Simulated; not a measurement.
# Nb2P2, a composed functional: a self-consistent calculation at fixed positions

Program: an electronic-structure code (development build), plane waves with its own PAW datasets. The cell is strained, with displaced atoms. It was generated, and needn't be a real material.

## Input

Lengths are in Å, energies in eV and positions fractional. Keys for the starting density, mixing and convergence are left out.

```yaml
crystal:
  lattice:
    - [-0.000821, 3.322676, 0.023902]
    - [3.393014, -0.000821, 0.055398]
    - [1.601295, 1.620026, -5.82]
  atoms:
    - { symbol: Nb, position: [0.045304, 0.006784, 0.991949], spin: 1.0 }
    - { symbol: Nb, position: [0.732819, 0.229669, 0.524381], spin: 1.0 }
    - { symbol: P, position: [0.508434, 0.484727, 0.974124] }
    - { symbol: P, position: [0.225608, 0.755863, 0.469134] }
kpoints:
  mp_grid: { grid: [6, 6, 3], shift: [0, 0, 0] }
magnetization:
  spin_polarized: true
scf:
  occupations: { method: fermi_dirac, width: 0.027 }
hamiltonian:
  pseudopotentials: { kind: paw }
  xc:
    exchange: pbe
    correlation: pbe
    exx: { coeff: 0.306, omega: 0.147 }
basis:
  ecutwfc: 420
```

## Result

- Free energy: -10623.1627 eV per cell, -2655.7907 eV per atom (its zero depends on the PAW datasets)
- Energy extrapolated to zero smearing: -10623.1621 eV per cell
- Valence electrons: 36
- k-points at the start of the run: 56
- Spin: collinear
- Total spin moment of the cell: about -0.1 μB

Electrons near each atom are the smooth valence density's integral over a sphere (radii in Å: Nb 1.40, P 1.39). The spheres may overlap, only waves up to 11 Å⁻¹ are summed, and the values aren't ionic charges. The spin moments are the program's own, from other spheres that don't overlap.

| Atom | Electrons | Spin moment, μB |
|---|---|---|
| Nb 1 | 11.67 | -0.02 |
| Nb 2 | 11.58 | -0.01 |
| P 3 | 5.18 | 0.00 |
| P 4 | 5.06 | 0.00 |

Long-wave Fourier components of the smooth valence density, as its integral over the cell times exp(-iG·r), in electrons:

| h k l | d, Å | Re | Im |
|---|---|---|---|
| 0 0 1 | 5.857 | 0.13 | 2.09 |
| 0 1 0 | 3.287 | 6.35 | -5.86 |
| 0 1 1 | 3.230 | 5.81 | 4.79 |
| 1 0 0 | 3.208 | 4.53 | 3.17 |
| 1 0 1 | 3.184 | 3.99 | -7.24 |
| 0 0 2 | 2.928 | 16.0 | -0.14 |
| 0 1 -1 | 2.603 | 2.55 | 3.71 |
| 1 0 -1 | 2.548 | 5.41 | -5.76 |
| 0 1 2 | 2.520 | 3.04 | -4.39 |
| 1 0 2 | 2.513 | 5.88 | 3.01 |
| 1 -1 0 | 2.374 | -0.11 | -1.38 |
| 1 1 1 | 2.372 | -0.14 | -1.81 |
| 1 1 0 | 2.224 | 9.66 | -0.23 |
| 1 -1 1 | 2.210 | 9.77 | -1.36 |

This state isn't known to be the ground state.
